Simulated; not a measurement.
# Eu2Si2Er2, r2SCAN: a self-consistent calculation at fixed positions

Program: an electronic-structure code (development build), plane waves with its own PAW datasets. The cell is a known structure type with other elements put in, at an estimated volume. It was generated, and needn't be a real material.

## Input

Lengths are in Å, energies in eV and positions fractional. Keys for the starting density, mixing and convergence are left out.

```yaml
crystal:
  lattice:
    - [0.0, 4.48822785, 0.0]
    - [4.48822785, 0.0, 0.0]
    - [2.24411443, 2.24411443, -8.20644314]
  atoms:
    - { symbol: Eu, position: [0.5, 0.0, 0.0], spin: 7.0 }
    - { symbol: Eu, position: [0.0, 0.5, 0.0], spin: 7.0 }
    - { symbol: Si, position: [0.12, 0.12, 0.76], spin: 0.0 }
    - { symbol: Si, position: [0.88, 0.88, 0.24], spin: 0.0 }
    - { symbol: Er, position: [0.3249, 0.3249, 0.3502], spin: 3.0 }
    - { symbol: Er, position: [0.6751, 0.6751, 0.6498], spin: 3.0 }
kpoints:
  mp_grid: { grid: [4, 4, 3], shift: [0.5, 0.5, 0.0] }
magnetization:
  spin_polarized: true
scf:
  occupations: { method: fermi_dirac }
hamiltonian:
  pseudopotentials: { kind: paw }
  xc: r2scan
basis:
  ecutwfc: 500
```

## Result

- Free energy: -43039.9474 eV per cell, -7173.3246 eV per atom (its zero depends on the PAW datasets)
- Energy extrapolated to zero smearing: -43039.8006 eV per cell
- Valence electrons: 86
- k-points at the start of the run: 24 (the crystal's symmetry wasn't imposed)
- Spin: collinear
- Total spin moment of the cell: about 20.5 μB

Electrons near each atom are the smooth valence density's integral over a sphere (radii in Å: Eu 1.40, Si 1.40, Er 1.40). The spheres may overlap, only waves up to 11 Å⁻¹ are summed, and the values aren't ionic charges. The spin moments are the program's own, from other spheres that don't overlap.

| Atom | Electrons | Spin moment, μB |
|---|---|---|
| Eu 1 | 14.99 | 6.83 |
| Eu 2 | 14.99 | 6.83 |
| Si 3 | 3.24 | -0.12 |
| Si 4 | 3.24 | -0.12 |
| Er 5 | 19.66 | 2.91 |
| Er 6 | 19.66 | 2.91 |

Long-wave Fourier components of the smooth valence density, as its integral over the cell times exp(-iG·r), in electrons:

| h k l | d, Å | Re | Im |
|---|---|---|---|
| 0 0 1 | 8.206 | 7.38 | 0.00 |
| 0 1 1 | 4.329 | -12.3 | 0.00 |
| 1 0 1 | 4.329 | -12.3 | 0.00 |
| 0 1 0 | 4.329 | -12.3 | 0.00 |
| 1 0 0 | 4.329 | -12.3 | 0.00 |
| 0 0 2 | 4.103 | 9.49 | 0.00 |
| 0 1 2 | 3.470 | 28.8 | 0.00 |
| 1 0 2 | 3.470 | 28.8 | 0.00 |
| 0 1 -1 | 3.470 | 28.8 | 0.00 |
| 1 0 -1 | 3.470 | 28.8 | 0.00 |
| 1 -1 0 | 3.174 | 12.0 | 0.00 |
| 1 1 1 | 3.174 | 12.0 | 0.01 |
| 1 1 2 | 2.960 | -35.8 | 0.00 |
| 1 -1 1 | 2.960 | -35.8 | 0.00 |

This state isn't known to be the ground state. An open f shell has many self-consistent states, and a run often ends in a higher one.
